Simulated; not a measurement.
# Ge2La2Co2, PBE: a self-consistent calculation at fixed positions

Program: an electronic-structure code (development build), plane waves with its own PAW datasets. The cell is a known structure type with other elements put in, then strained and with its atoms displaced. It was generated, and needn't be a real material.

## Input

Lengths are in Å, energies in eV and positions fractional. Keys for the starting density, mixing and convergence are left out.

```yaml
crystal:
  lattice:
    - [4.246533, -0.010668, 0.095421]
    - [-0.010668, 4.134354, -0.030514]
    - [0.156385, -0.050009, 6.98093]
  atoms:
    - { symbol: Ge, position: [0.015248, 0.517653, 0.813207] }
    - { symbol: Ge, position: [0.506631, 0.051626, 0.187693] }
    - { symbol: La, position: [0.982697, 0.501226, 0.327968] }
    - { symbol: La, position: [0.555987, 0.037774, 0.710471] }
    - { symbol: Co, position: [0.019771, 0.058602, 0.99424] }
    - { symbol: Co, position: [0.496586, 0.497473, 0.995704] }
kpoints:
  mp_grid: { grid: [4, 4, 3], shift: [0.5, 0.5, 0.0] }
magnetization:
  spin_polarized: false
scf:
  occupations: { method: fermi_dirac }
  lower_state_search: "off"
hamiltonian:
  pseudopotentials: { kind: paw }
  xc: pbe
basis:
  ecutwfc: 420
```

## Result

- Free energy: -31345.5420 eV per cell, -5224.2570 eV per atom (its zero depends on the PAW datasets)
- Energy extrapolated to zero smearing: -31345.4601 eV per cell
- Valence electrons: 84
- k-points at the start of the run: 24
- Spin: not polarised

Electrons near each atom are the smooth valence density's integral over a sphere (radii in Å: Ge 1.40, La 1.40, Co 1.39). The spheres may overlap, only waves up to 11 Å⁻¹ are summed, and the values aren't ionic charges.

| Atom | Electrons |
|---|---|
| Ge 1 | 13.30 |
| Ge 2 | 13.22 |
| La 3 | 8.27 |
| La 4 | 8.41 |
| Co 5 | 16.88 |
| Co 6 | 16.88 |

Long-wave Fourier components of the smooth valence density, as the integral over the cell of the density times exp(-iG·r), in electrons:

| h k l | d, Å | Re | Im |
|---|---|---|---|
| 0 0 1 | 6.975 | 35.6 | 1.78 |
| 1 0 0 | 4.243 | 0.17 | 0.16 |
| 0 1 0 | 4.134 | -1.64 | -9.25 |
| 1 0 1 | 3.700 | -1.23 | 7.28 |
| 0 1 -1 | 3.579 | 2.85 | 3.69 |
| 1 0 -1 | 3.555 | -1.45 | -13.3 |
| 0 1 1 | 3.534 | -2.78 | -15.2 |
| 0 0 2 | 3.488 | 4.59 | 3.62 |
| 1 -1 0 | 2.968 | -1.91 | 0.25 |
| 1 1 0 | 2.954 | -1.91 | 1.73 |
| 1 -1 1 | 2.773 | 16.3 | 2.19 |
| 1 0 2 | 2.756 | 2.19 | 14.8 |
| 1 1 1 | 2.741 | 17.6 | -3.00 |
| 1 1 -1 | 2.700 | 18.6 | -4.08 |

This state isn't known to be the ground state. Spin polarisation was switched off, and a magnetic state may lie much lower.
